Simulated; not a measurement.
# TlRh3N, r2SCAN +U with spin-orbit coupling: a self-consistent calculation at fixed positions

Program: an electronic-structure code (development build), plane waves with its own PAW datasets. The cell is a known structure type with other elements put in, then strained and with its atoms displaced. It was generated, and needn't be a real material.

## Input

Lengths are in Å, energies in eV and positions fractional. Keys for the starting density, mixing and convergence are left out.

```yaml
crystal:
  lattice:
    - [4.261547, 0.029956, 0.015659]
    - [0.029956, 4.185111, 0.001515]
    - [0.015659, 0.001515, 4.145881]
  atoms:
    - { symbol: Tl, position: [0.009575, 0.016758, 0.028563] }
    - { symbol: Rh, position: [0.002536, 0.505817, 0.514921], spin: 1, spin_axis: [0.00378, 0.00037, 0.99999] }
    - { symbol: Rh, position: [0.471061, 0.003479, 0.46652], spin: -1, spin_axis: [0.00378, 0.00037, 0.99999] }
    - { symbol: Rh, position: [0.528331, 0.425199, 0.973118], spin: 1, spin_axis: [0.00378, 0.00037, 0.99999] }
    - { symbol: "N", position: [0.457154, 0.494013, 0.488278] }
kpoints:
  mp_grid: { grid: [4, 4, 4], shift: [0.5, 0.5, 0.5] }
magnetization:
  noncollinear: true
  spin_orbit: true
scf:
  occupations: { method: fermi_dirac }
hamiltonian:
  pseudopotentials: { kind: paw_fr }
  xc: r2scan
  hubbard:
    projectors: all-electron-ortho-atomic
    sites: [{ species: Rh, l: d, u_eff: 3.87 }]
basis:
  ecutwfc: 500
```

## Result

- Free energy: -31027.1182 eV per cell, -6205.4236 eV per atom (its zero depends on the PAW datasets)
- Energy extrapolated to zero smearing: -31027.0743 eV per cell
- Valence electrons: 69
- k-points at the start of the run: 64
- Spin: spinor wavefunctions
- Total spin moment of the cell: about (0.0, 0.0, -0.2) μB

Electrons near each atom are the smooth valence density's integral over a sphere (radii in Å: Tl 1.40, Rh 1.40, N 1.02). The spheres may overlap, only waves up to 11 Å⁻¹ are summed, and the values aren't ionic charges. The spin moments are the program's own, under a smooth weight round each atom that overlaps its neighbours', so an atom can show some of a neighbour's spin and they needn't add up to the total.

| Atom | Electrons | Spin moment (x, y, z), μB |
|---|---|---|
| Tl 1 | 11.39 | 0.00, 0.00, 0.00 |
| Rh 2 | 16.45 | 0.00, 0.00, 0.08 |
| Rh 3 | 16.45 | 0.00, 0.00, -0.13 |
| Rh 4 | 16.46 | 0.00, 0.00, -0.08 |
| N 5 | 4.97 | 0.00, 0.00, -0.12 |

Eigenvalues of the Hubbard occupation matrices (spin and orbital together):

- Rh 2 4d: 0.50 0.60 0.87 0.88 0.90 0.91 0.91 0.92 0.95 0.95
- Rh 3 4d: 0.55 0.62 0.78 0.87 0.90 0.91 0.92 0.93 0.94 0.95
- Rh 4 4d: 0.56 0.66 0.76 0.89 0.89 0.91 0.91 0.92 0.94 0.95

Long-wave Fourier components of the smooth valence density, as its integral over the cell times exp(-iG·r), in electrons:

| h k l | d, Å | Re | Im |
|---|---|---|---|
| 1 0 0 | 4.261 | -7.61 | -1.90 |
| 0 1 0 | 4.185 | -6.72 | -6.95 |
| 0 0 1 | 4.146 | -8.07 | -1.21 |
| 1 1 0 | 3.007 | -1.23 | 1.83 |
| 1 0 1 | 2.983 | -1.84 | 4.90 |
| 1 -1 0 | 2.965 | -2.73 | -7.76 |
| 1 0 -1 | 2.961 | -0.15 | 3.99 |
| 0 1 1 | 2.946 | 1.23 | -11.3 |
| 0 1 -1 | 2.944 | 0.03 | 0.27 |
| 1 1 1 | 2.441 | 27.3 | 3.01 |
| 1 1 -1 | 2.428 | 28.8 | 0.42 |
| 1 -1 1 | 2.417 | 27.0 | -2.68 |
| 1 -1 -1 | 2.406 | 25.6 | -4.67 |
| 2 0 0 | 2.131 | 27.4 | 0.43 |

This state isn't known to be the ground state.
